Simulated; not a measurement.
# Pt2Sn2Ca2, r2SCAN: a self-consistent calculation at fixed positions

Program: an electronic-structure code (development build), plane waves with its own PAW datasets. The cell is a known structure type with other elements put in, at an estimated volume. It was generated, and needn't be a real material.

## Input

Lengths are in Å, energies in eV and positions fractional. Keys for the starting density, mixing and convergence are left out.

```yaml
crystal:
  lattice:
    - [-2.206402, 3.478492, 3.809542]
    - [4.412804, 0.0, 0.0]
    - [2.206402, 3.478492, -3.809542]
  atoms:
    - { symbol: Pt, position: [0.89909, 0.68259, 0.53391] }
    - { symbol: Pt, position: [0.46609, 0.68259, 0.10091] }
    - { symbol: Sn, position: [0.3206, 0.013, 0.2946] }
    - { symbol: Sn, position: [0.7054, 0.013, 0.6794] }
    - { symbol: Ca, position: [0.3058, 0.3058, 0.6942] }
    - { symbol: Ca, position: [0.8876, 0.3876, 0.1124] }
kpoints:
  mp_grid: { grid: [4, 5, 4], shift: [0.0, 0.5, 0.0] }
magnetization:
  spin_polarized: false
scf:
  occupations: { method: fermi_dirac, width: 0.1309 }
  lower_state_search: "off"
hamiltonian:
  pseudopotentials: { kind: paw }
  xc: r2scan
basis:
  ecutwfc: 500
```

## Result

- Free energy: -40798.7395 eV per cell, -6799.7899 eV per atom (its zero depends on the PAW datasets)
- Energy extrapolated to zero smearing: -40798.6864 eV per cell
- Valence electrons: 84
- k-points at the start of the run: 27
- Spin: not polarised

Electrons near each atom are the smooth valence density's integral over a sphere (radii in Å: Pt 1.40, Sn 1.40, Ca 1.40). The spheres may overlap, only waves up to 11 Å⁻¹ are summed, and the values aren't ionic charges.

| Atom | Electrons |
|---|---|
| Pt 1 | 17.24 |
| Pt 2 | 17.24 |
| Sn 3 | 12.73 |
| Sn 4 | 12.73 |
| Ca 5 | 8.63 |
| Ca 6 | 8.58 |

Long-wave Fourier components of the smooth valence density, as its integral over the cell times exp(-iG·r), in electrons:

| h k l | d, Å | Re | Im |
|---|---|---|---|
| 1 0 0 | 5.138 | -7.33 | 4.08 |
| 0 0 1 | 5.138 | -7.33 | -4.08 |
| 0 1 0 | 3.819 | 1.26 | 11.7 |
| 1 -1 -1 | 3.819 | 1.26 | 11.7 |
| 1 0 -1 | 3.809 | -2.22 | -11.9 |
| 0 1 1 | 3.726 | -1.48 | 0.00 |
| 1 -1 0 | 3.726 | -1.48 | 0.00 |
| 1 0 1 | 3.478 | -23.8 | 0.00 |
| 0 1 -1 | 2.664 | -12.4 | -3.86 |
| 1 1 0 | 2.664 | -12.4 | -3.86 |
| 1 -1 -2 | 2.664 | -12.4 | -3.86 |
| 2 -1 -1 | 2.664 | -12.4 | -3.86 |
| 1 1 1 | 2.571 | -8.97 | -22.2 |
| 1 -1 1 | 2.571 | -8.97 | 22.2 |

This state isn't known to be the ground state.
